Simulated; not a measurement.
# Sm3TaO6, a composed functional: a self-consistent calculation at fixed positions

Program: an electronic-structure code (development build), plane waves with its own PAW datasets. The cell is a known structure type with other elements put in, at an estimated volume. It was generated, and needn't be a real material.

## Input

Lengths are in Å, energies in eV and positions fractional. Keys for the starting density, mixing and convergence are left out.

```yaml
crystal:
  lattice:
    - [0.0, 4.08431552, 4.08431552]
    - [4.08431552, 0.0, 4.08431552]
    - [4.08431552, 4.08431552, 0.0]
  atoms:
    - { symbol: Sm, position: [0.5, 0.5, 0.5] }
    - { symbol: Ta, position: [0.0, 0.0, 0.0] }
    - { symbol: O, position: [0.75, 0.25, 0.25] }
    - { symbol: O, position: [0.25, 0.75, 0.25] }
    - { symbol: O, position: [0.25, 0.75, 0.75] }
    - { symbol: O, position: [0.75, 0.25, 0.75] }
    - { symbol: O, position: [0.25, 0.25, 0.75] }
    - { symbol: O, position: [0.75, 0.75, 0.25] }
    - { symbol: Sm, position: [0.25, 0.25, 0.25] }
    - { symbol: Sm, position: [0.75, 0.75, 0.75] }
kpoints:
  mp_grid: { grid: [4, 4, 4], shift: [0.0, 0.0, 0.0] }
magnetization:
  spin_polarized: false
scf:
  occupations: { method: fermi_dirac }
  lower_state_search: "off"
hamiltonian:
  pseudopotentials: { kind: paw }
  xc: { exchange: { pbe: 0.39, rpw86: 0.61 }, correlation: pbe }
basis:
  ecutwfc: 420
```

## Result

- Free energy: -38247.1868 eV per cell, -3824.7187 eV per atom (its zero depends on the PAW datasets)
- Energy extrapolated to zero smearing: -38246.4294 eV per cell
- Valence electrons: 97
- k-points at the start of the run: 8
- Spin: not polarised

Electrons near each atom are the smooth valence density's integral over a sphere (radii in Å: Sm 1.40, Ta 1.40, O 0.95). The spheres may overlap, only waves up to 11 Å⁻¹ are summed, and the values aren't ionic charges.

| Atom | Electrons |
|---|---|
| Sm 1 | 14.87 |
| Ta 2 | 11.73 |
| O 3 | 5.77 |
| O 4 | 5.77 |
| O 5 | 5.77 |
| O 6 | 5.77 |
| O 7 | 5.77 |
| O 8 | 5.77 |
| Sm 9 | 13.64 |
| Sm 10 | 13.64 |

Long-wave Fourier components of the smooth valence density, as its integral over the cell times exp(-iG·r), in electrons:

| h k l | d, Å | Re | Im |
|---|---|---|---|
| 0 0 1 | 4.716 | -2.70 | 0.00 |
| 0 1 0 | 4.716 | -2.70 | 0.00 |
| 1 0 0 | 4.716 | -2.70 | 0.00 |
| 1 1 1 | 4.716 | -2.70 | 0.00 |
| 0 1 1 | 4.084 | 8.08 | 0.00 |
| 1 0 1 | 4.084 | 8.08 | 0.00 |
| 1 1 0 | 4.084 | 8.08 | 0.00 |
| 0 1 -1 | 2.888 | 22.7 | 0.00 |
| 1 0 -1 | 2.888 | 22.7 | 0.00 |
| 1 1 2 | 2.888 | 22.7 | 0.00 |
| 1 2 1 | 2.888 | 22.7 | 0.00 |
| 1 -1 0 | 2.888 | 22.7 | 0.00 |
| 2 1 1 | 2.888 | 22.7 | 0.00 |
| 0 1 2 | 2.463 | -1.95 | 0.00 |

This state isn't known to be the ground state.
